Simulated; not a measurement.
# P4Ni2, a composed functional: a self-consistent calculation at fixed positions

Program: an electronic-structure code (development build), plane waves with its own PAW datasets. The cell is a known structure type with other elements put in, at an estimated volume. It was generated, and needn't be a real material.

## Input

Lengths are in Å, energies in eV and positions fractional. Keys for the starting density, mixing and convergence are left out.

```yaml
crystal:
  lattice:
    - [0.0, 0.0, 4.853313]
    - [3.094237, -3.094237, 2.426657]
    - [3.094237, 3.094237, -2.426657]
  atoms:
    - { symbol: P, position: [0.6588, 0.5, 0.8176] }
    - { symbol: P, position: [0.1588, 0.1824, 0.5] }
    - { symbol: P, position: [0.3412, 0.5, 0.1824] }
    - { symbol: P, position: [0.8412, 0.8176, 0.5] }
    - { symbol: Ni, position: [0.25, 0.0, 0.0] }
    - { symbol: Ni, position: [0.75, 0.0, 0.0] }
kpoints:
  mp_grid: { grid: [5, 4, 4], shift: [0.0, 0.5, 0.5] }
magnetization:
  spin_polarized: false
scf:
  occupations: { method: gaussian, width: 0.0168 }
  lower_state_search: "off"
hamiltonian:
  pseudopotentials: { kind: paw }
  xc: { exchange: { pbe: 0.17, slater: 0.83 }, correlation: pbe }
basis:
  ecutwfc: 420
```

## Result

- Free energy: -14390.8537 eV per cell, -2398.4756 eV per atom (its zero depends on the PAW datasets)
- Energy extrapolated to zero smearing: -14390.8537 eV per cell
- Valence electrons: 56
- k-points at the start of the run: 26
- Spin: not polarised

Electrons near each atom are the smooth valence density's integral over a sphere (radii in Å: P 1.39, Ni 1.38). The spheres may overlap, only waves up to 11 Å⁻¹ are summed, and the values aren't ionic charges.

| Atom | Electrons |
|---|---|
| P 1 | 4.13 |
| P 2 | 4.13 |
| P 3 | 4.13 |
| P 4 | 4.13 |
| Ni 5 | 17.71 |
| Ni 6 | 17.71 |

Long-wave Fourier components of the smooth valence density, as its integral over the cell times exp(-iG·r), in electrons:

| h k l | d, Å | Re | Im |
|---|---|---|---|
| 0 1 0 | 4.376 | 27.6 | 0.00 |
| 0 0 1 | 4.376 | 27.6 | 0.00 |
| 0 1 1 | 3.094 | 24.7 | 0.00 |
| 0 1 -1 | 3.094 | 24.7 | 0.00 |
| 2 1 -1 | 2.427 | -20.6 | 0.00 |
| 1 0 1 | 2.404 | -2.53 | 0.00 |
| 1 2 0 | 2.404 | -2.54 | 0.00 |
| 1 -1 0 | 2.404 | 2.53 | 0.00 |
| 1 -1 -1 | 2.404 | -2.54 | 0.00 |
| 1 2 -1 | 2.404 | 2.54 | 0.00 |
| 1 0 -2 | 2.404 | 2.54 | 0.00 |
| 1 1 1 | 2.404 | 2.54 | 0.00 |
| 1 1 -2 | 2.404 | -2.54 | 0.00 |
| 0 2 0 | 2.188 | 22.7 | 0.00 |

This state isn't known to be the ground state.
